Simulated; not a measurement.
# Cs2PbO2, r2SCAN: a self-consistent calculation at fixed positions

Program: an electronic-structure code (development build), plane waves with its own PAW datasets. The cell is a known structure type with other elements put in, at an estimated volume. It was generated, and needn't be a real material.

## Input

Lengths are in Å, energies in eV and positions fractional. Keys for the starting density, mixing and convergence are left out.

```yaml
crystal:
  lattice:
    - [0.0, 4.188042, 0.0]
    - [4.188042, 0.0, 0.0]
    - [2.094021, 2.094021, -7.399443]
  atoms:
    - { symbol: Cs, position: [0.331, 0.331, 0.338] }
    - { symbol: Cs, position: [0.669, 0.669, 0.662] }
    - { symbol: Pb, position: [0.0, 0.0, 0.0] }
    - { symbol: O, position: [0.141, 0.141, 0.718] }
    - { symbol: O, position: [0.859, 0.859, 0.282] }
kpoints:
  mp_grid: { grid: [5, 5, 3], shift: [0.0, 0.0, 0.0] }
magnetization:
  spin_polarized: false
scf:
  occupations: { method: fermi_dirac }
  lower_state_search: "off"
hamiltonian:
  pseudopotentials: { kind: paw }
  xc: r2scan
basis:
  ecutwfc: 500
```

## Result

- Free energy: -24428.9906 eV per cell, -4885.7981 eV per atom (its zero depends on the PAW datasets)
- Energy extrapolated to zero smearing: -24428.9429 eV per cell
- Valence electrons: 44
- k-points at the start of the run: 24
- Spin: not polarised

Electrons near each atom are the smooth valence density's integral over a sphere (radii in Å: Cs 1.40, Pb 1.40, O 0.95). The spheres may overlap, only waves up to 11 Å⁻¹ are summed, and the values aren't ionic charges.

| Atom | Electrons |
|---|---|
| Cs 1 | 6.73 |
| Cs 2 | 6.73 |
| Pb 3 | 12.10 |
| O 4 | 5.59 |
| O 5 | 5.59 |

Long-wave Fourier components of the smooth valence density, as the integral over the cell of the density times exp(-iG·r), in electrons:

| h k l | d, Å | Re | Im |
|---|---|---|---|
| 0 0 1 | 7.399 | 2.26 | 0.00 |
| 0 1 0 | 4.030 | 11.6 | 0.00 |
| 0 1 1 | 4.030 | 11.6 | 0.00 |
| 1 0 0 | 4.030 | 11.6 | 0.00 |
| 1 0 1 | 4.030 | 11.6 | 0.00 |
| 0 0 2 | 3.700 | -4.43 | 0.00 |
| 0 1 2 | 3.193 | 6.23 | 0.00 |
| 0 1 -1 | 3.193 | 6.23 | 0.00 |
| 1 0 2 | 3.193 | 6.23 | 0.00 |
| 1 0 -1 | 3.193 | 6.23 | 0.00 |
| 1 1 1 | 2.961 | 22.2 | 0.00 |
| 1 -1 0 | 2.961 | 22.2 | 0.00 |
| 1 1 0 | 2.749 | 2.50 | 0.00 |
| 1 1 2 | 2.749 | 2.50 | 0.00 |

This state isn't known to be the ground state.
